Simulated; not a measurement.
# Ta2O5, PBE with spin-orbit coupling: a self-consistent calculation at fixed positions

Program: an electronic-structure code (development build), plane waves with its own PAW datasets. The cell is strained, with displaced atoms. It was generated, and needn't be a real material.

## Input

Lengths are in Å, energies in eV and positions fractional. Keys for the starting density, mixing and convergence are left out.

```yaml
crystal:
  lattice:
    - [2.62950473, 2.25457628, 0.04809147]
    - [2.67646535, -2.3067945, -0.02410229]
    - [1.83095137, -0.10369918, -5.45891301]
  atoms:
    - { symbol: Ta, position: [0.21527144, 0.21607277, 0.73839447] }
    - { symbol: Ta, position: [0.7765876, 0.7819138, 0.26235843] }
    - { symbol: O, position: [0.35685763, 0.04300646, 0.07439202] }
    - { symbol: O, position: [0.99862886, 0.64084465, 0.92823175] }
    - { symbol: O, position: [0.74939875, 0.40810215, 0.69069853] }
    - { symbol: O, position: [0.57623195, 0.21466689, 0.32695218] }
    - { symbol: O, position: [0.20619458, 0.79542646, 0.49389856] }
kpoints:
  mp_grid: { grid: [5, 5, 4], shift: [0.5, 0.5, 0.5] }
magnetization:
  noncollinear: true
  spin_orbit: true
scf:
  occupations: { method: fermi_dirac }
hamiltonian:
  pseudopotentials: { kind: paw_fr }
  xc: pbe
basis:
  ecutwfc: 420
```

## Result

- Free energy: -22746.9372 eV per cell, -3249.5625 eV per atom (its zero depends on the PAW datasets)
- Energy extrapolated to zero smearing: -22746.9365 eV per cell
- Valence electrons: 56
- k-points at the start of the run: 50
- Spin: spinor wavefunctions, with every site's spin moment under 0.01 μB

Electrons near each atom are the smooth valence density's integral over a sphere (radii in Å: Ta 1.40, O 0.95). The spheres may overlap, only waves up to 11 Å⁻¹ are summed, and the values aren't ionic charges.

| Atom | Electrons |
|---|---|
| Ta 1 | 12.22 |
| Ta 2 | 12.24 |
| O 3 | 5.85 |
| O 4 | 5.81 |
| O 5 | 6.03 |
| O 6 | 6.03 |
| O 7 | 5.82 |

Long-wave Fourier components of the smooth valence density, as its integral over the cell times exp(-iG·r), in electrons:

| h k l | d, Å | Re | Im |
|---|---|---|---|
| 0 0 1 | 5.465 | -1.63 | -0.02 |
| 0 1 0 | 3.396 | 2.96 | -0.20 |
| 1 0 0 | 3.365 | 1.62 | -1.27 |
| 0 1 1 | 3.246 | 10.7 | -7.23 |
| 1 0 1 | 3.138 | 11.0 | 5.76 |
| 0 0 2 | 2.732 | -7.51 | 0.90 |
| 1 0 -1 | 2.654 | -5.31 | -7.86 |
| 0 1 -1 | 2.622 | -6.87 | 7.59 |
| 1 1 1 | 2.621 | -1.60 | 1.62 |
| 1 1 0 | 2.519 | -8.02 | 0.91 |
| 0 1 2 | 2.425 | -1.66 | 6.87 |
| 1 0 2 | 2.345 | -0.42 | -7.09 |
| 1 -1 0 | 2.280 | -2.11 | -13.6 |
| 1 1 2 | 2.233 | -2.82 | 1.08 |

This state isn't known to be the ground state.
